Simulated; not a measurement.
# Cd2Fe2O6, LDA +U: a self-consistent calculation at fixed positions

Program: an electronic-structure code (development build), plane waves with its own PAW datasets. The cell is a known structure type with other elements put in, at an estimated volume. It was generated, and needn't be a real material.

## Input

Lengths are in Å, energies in eV and positions fractional. Keys for the starting density, mixing and convergence are left out.

```yaml
crystal:
  lattice:
    - [3.30319444, 0.0, 0.0]
    - [-1.65159722, 2.86065344, 0.0]
    - [0.0, 0.0, 12.08788511]
  symmetry: { detect: false, time_reversal: true }
  atoms:
    - { symbol: Cd, position: [0.0, 0.0, 0.0] }
    - { symbol: Cd, position: [0.0, 0.0, 0.5] }
    - { symbol: Fe, position: [0.66667, 0.33333, 0.25], spin: 4.0 }
    - { symbol: Fe, position: [0.33333, 0.66667, 0.75], spin: 4.0 }
    - { symbol: O, position: [0.66667, 0.33333, 0.085] }
    - { symbol: O, position: [0.33333, 0.66667, 0.585] }
    - { symbol: O, position: [0.66667, 0.33333, 0.415] }
    - { symbol: O, position: [0.33333, 0.66667, 0.915] }
    - { symbol: O, position: [0.0, 0.0, 0.25] }
    - { symbol: O, position: [0.0, 0.0, 0.75] }
kpoints:
  mp_grid: { grid: [6, 6, 2], shift: [0.0, 0.0, 0.5] }
magnetization:
  spin_polarized: true
scf:
  occupations: { method: fermi_dirac }
  lower_state_search: standard
hamiltonian:
  pseudopotentials: { kind: paw }
  xc: lda
  hubbard:
    projectors: all-electron-ortho-atomic
    sites:
      - { species: Fe, l: d, u_eff: 2.69 }
      - { species: O, l: p, u_eff: 0.0 }
    v: [{ species: [Fe, O], l: [d, p], v: 1.4, r_cut: 2.288 }]
basis:
  ecutwfc: 420
```

## Result

- Free energy: -28400.4494 eV per cell, -2840.0449 eV per atom (its zero depends on the PAW datasets)
- Energy extrapolated to zero smearing: -28400.4118 eV per cell
- Valence electrons: 108
- k-points at the start of the run: 36
- Spin: collinear
- Total spin moment of the cell: about 0.0 μB

Electrons near each atom are the smooth valence density's integral over a sphere (radii in Å: Cd 1.40, Fe 1.40, O 0.95). The spheres may overlap, only waves up to 11 Å⁻¹ are summed, and the values aren't ionic charges. The spin moments are the program's own, from other spheres that don't overlap.

| Atom | Electrons | Spin moment, μB |
|---|---|---|
| Cd 1 | 19.09 | 0.00 |
| Cd 2 | 19.09 | 0.00 |
| Fe 3 | 16.17 | 2.93 |
| Fe 4 | 16.17 | -2.93 |
| O 5 | 5.59 | 0.10 |
| O 6 | 5.59 | -0.10 |
| O 7 | 5.59 | 0.10 |
| O 8 | 5.59 | -0.10 |
| O 9 | 5.67 | 0.29 |
| O 10 | 5.67 | -0.29 |

Long-wave Fourier components of the smooth valence density, as its integral over the cell times exp(-iG·r), in electrons:

| h k l | d, Å | Re | Im |
|---|---|---|---|
| 0 0 2 | 6.044 | 6.65 | 0.00 |
| 0 0 4 | 3.022 | 48.5 | 0.00 |
| 0 1 0 | 2.861 | 15.2 | 0.00 |
| 1 0 0 | 2.861 | 15.2 | 0.00 |
| 1 -1 0 | 2.861 | 15.2 | 0.00 |
| 0 1 1 | 2.784 | -26.1 | 0.00 |
| 0 1 -1 | 2.784 | 26.1 | 0.00 |
| 1 0 1 | 2.784 | 26.1 | 0.00 |
| 1 0 -1 | 2.784 | -26.1 | 0.00 |
| 1 -1 1 | 2.784 | -26.1 | 0.00 |
| 1 -1 -1 | 2.784 | 26.1 | 0.00 |
| 0 1 2 | 2.586 | 22.6 | 0.00 |
| 0 1 -2 | 2.586 | 22.6 | 0.00 |
| 1 0 2 | 2.586 | 22.6 | 0.00 |

This state isn't known to be the ground state.
